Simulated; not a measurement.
# S4Cs2Pd3, a composed functional: a self-consistent calculation at fixed positions

Program: an electronic-structure code (development build), plane waves with its own PAW datasets. The cell matches entry 1534322 of the Crystallography Open Database, at 0.981 times its volume per atom.

## Input

Lengths are in Å, energies in eV and positions fractional. Keys for the starting density, mixing and convergence are left out.

```yaml
crystal:
  lattice:
    - [3.11618, 0.0, 5.273377]
    - [3.117422, -6.965142, 0.0]
    - [3.118664, 0.0, -5.273377]
  atoms:
    - { symbol: S, position: [0.557, 0.214, 0.22] }
    - { symbol: S, position: [0.229, 0.214, 0.566] }
    - { symbol: S, position: [0.443, 0.786, 0.78] }
    - { symbol: S, position: [0.771, 0.786, 0.434] }
    - { symbol: Cs, position: [0.163, 0.674, 0.163] }
    - { symbol: Cs, position: [0.837, 0.326, 0.837] }
    - { symbol: Pd, position: [0.5, 0.0, 0.5] }
    - { symbol: Pd, position: [0.0, 0.0, 0.5] }
    - { symbol: Pd, position: [0.5, 0.0, 0.0] }
kpoints:
  mp_grid: { grid: [4, 3, 4], shift: [0.5, 0.0, 0.5] }
magnetization:
  spin_polarized: false
scf:
  occupations: { method: cold, width: 0.0377 }
  lower_state_search: "off"
hamiltonian:
  pseudopotentials: { kind: paw }
  xc: { exchange: b88, correlation: lyp }
basis:
  ecutwfc: 420
```

## Result

- Free energy: -35974.3291 eV per cell, -3997.1477 eV per atom (its zero depends on the PAW datasets)
- Energy extrapolated to zero smearing: -35974.3291 eV per cell
- Valence electrons: 96
- k-points at the start of the run: 24
- Spin: not polarised

Electrons near each atom are the smooth valence density's integral over a sphere (radii in Å: S 1.32, Cs 1.40, Pd 1.40). The spheres may overlap, only waves up to 11 Å⁻¹ are summed, and the values aren't ionic charges.

| Atom | Electrons |
|---|---|
| S 1 | 5.53 |
| S 2 | 5.53 |
| S 3 | 5.53 |
| S 4 | 5.53 |
| Cs 5 | 6.69 |
| Cs 6 | 6.69 |
| Pd 7 | 17.62 |
| Pd 8 | 17.56 |
| Pd 9 | 17.66 |

Long-wave Fourier components of the smooth valence density, as the integral over the cell of the density times exp(-iG·r), in electrons:

| h k l | d, Å | Re | Im |
|---|---|---|---|
| 0 1 0 | 6.965 | 47.5 | 0.00 |
| 1 0 -1 | 5.273 | -13.1 | 0.00 |
| 0 0 1 | 5.009 | -15.7 | 0.00 |
| 0 1 1 | 5.009 | -15.7 | 0.00 |
| 1 0 0 | 5.008 | -16.4 | 0.00 |
| 1 1 0 | 5.008 | -16.4 | 0.00 |
| 1 -1 -1 | 4.204 | -20.5 | 0.00 |
| 1 1 -1 | 4.204 | -20.5 | 0.00 |
| 0 1 -1 | 3.512 | -18.0 | 0.00 |
| 0 2 1 | 3.512 | -18.0 | 0.00 |
| 1 2 0 | 3.511 | -17.8 | 0.00 |
| 1 -1 0 | 3.511 | -17.8 | 0.00 |
| 0 2 0 | 3.483 | 22.4 | 0.00 |
| 1 1 1 | 3.117 | 5.58 | 0.00 |

This state isn't known to be the ground state.
